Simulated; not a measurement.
# Nb2S2C, PBE: a self-consistent calculation at fixed positions

Program: an electronic-structure code (development build), plane waves with its own PAW datasets. The cell is strained, with displaced atoms. It was generated, and needn't be a real material.

## Input

Lengths are in Å, energies in eV and positions fractional. Keys for the starting density, mixing and convergence are left out.

```yaml
crystal:
  lattice:
    - [1.61797, 2.862593, -0.018008]
    - [-1.663625, 2.888952, -0.020152]
    - [0.020777, -1.974304, 8.516443]
  atoms:
    - { symbol: Nb, position: [0.367621, 0.437681, 0.15085] }
    - { symbol: Nb, position: [0.660127, 0.627827, 0.856751] }
    - { symbol: S, position: [0.232872, 0.258996, 0.691592] }
    - { symbol: S, position: [0.882883, 0.699736, 0.313858] }
    - { symbol: C, position: [0.984441, 0.031917, 0.009945] }
kpoints:
  mp_grid: { grid: [6, 6, 2], shift: [0.5, 0.0, 0.0] }
magnetization:
  spin_polarized: false
scf:
  occupations: { method: fermi_dirac }
  lower_state_search: "off"
hamiltonian:
  pseudopotentials: { kind: paw }
  xc: pbe
basis:
  ecutwfc: 420
```

## Result

- Free energy: -11162.3983 eV per cell, -2232.4797 eV per atom (its zero depends on the PAW datasets)
- Energy extrapolated to zero smearing: -11162.3731 eV per cell
- Valence electrons: 42
- k-points at the start of the run: 36
- Spin: not polarised

Electrons near each atom are the smooth valence density's integral over a sphere (radii in Å: Nb 1.40, S 1.32, C 1.06). The spheres may overlap, only waves up to 11 Å⁻¹ are summed, and the values aren't ionic charges.

| Atom | Electrons |
|---|---|
| Nb 1 | 11.91 |
| Nb 2 | 11.69 |
| S 3 | 5.64 |
| S 4 | 5.78 |
| C 5 | 3.90 |

Long-wave Fourier components of the smooth valence density, as its integral over the cell times exp(-iG·r), in electrons:

| h k l | d, Å | Re | Im |
|---|---|---|---|
| 0 0 1 | 8.503 | 13.9 | -0.49 |
| 0 0 2 | 4.252 | -7.59 | 0.02 |
| 1 1 -1 | 2.861 | -6.75 | 2.43 |
| 0 1 0 | 2.849 | -9.08 | 1.60 |
| 0 0 3 | 2.834 | -5.31 | 0.20 |
| 1 0 0 | 2.812 | -3.31 | 0.10 |
| 0 1 -1 | 2.804 | -2.39 | -0.81 |
| 1 1 0 | 2.797 | -1.54 | 0.65 |
| 1 0 -1 | 2.767 | 1.27 | 1.70 |
| 1 1 -2 | 2.634 | -5.28 | 2.05 |
| 0 1 1 | 2.610 | -4.64 | 2.41 |
| 1 0 1 | 2.582 | -6.78 | 0.31 |
| 0 1 -2 | 2.509 | 13.0 | -1.01 |
| 1 1 1 | 2.491 | 12.4 | -3.59 |

This state isn't known to be the ground state.
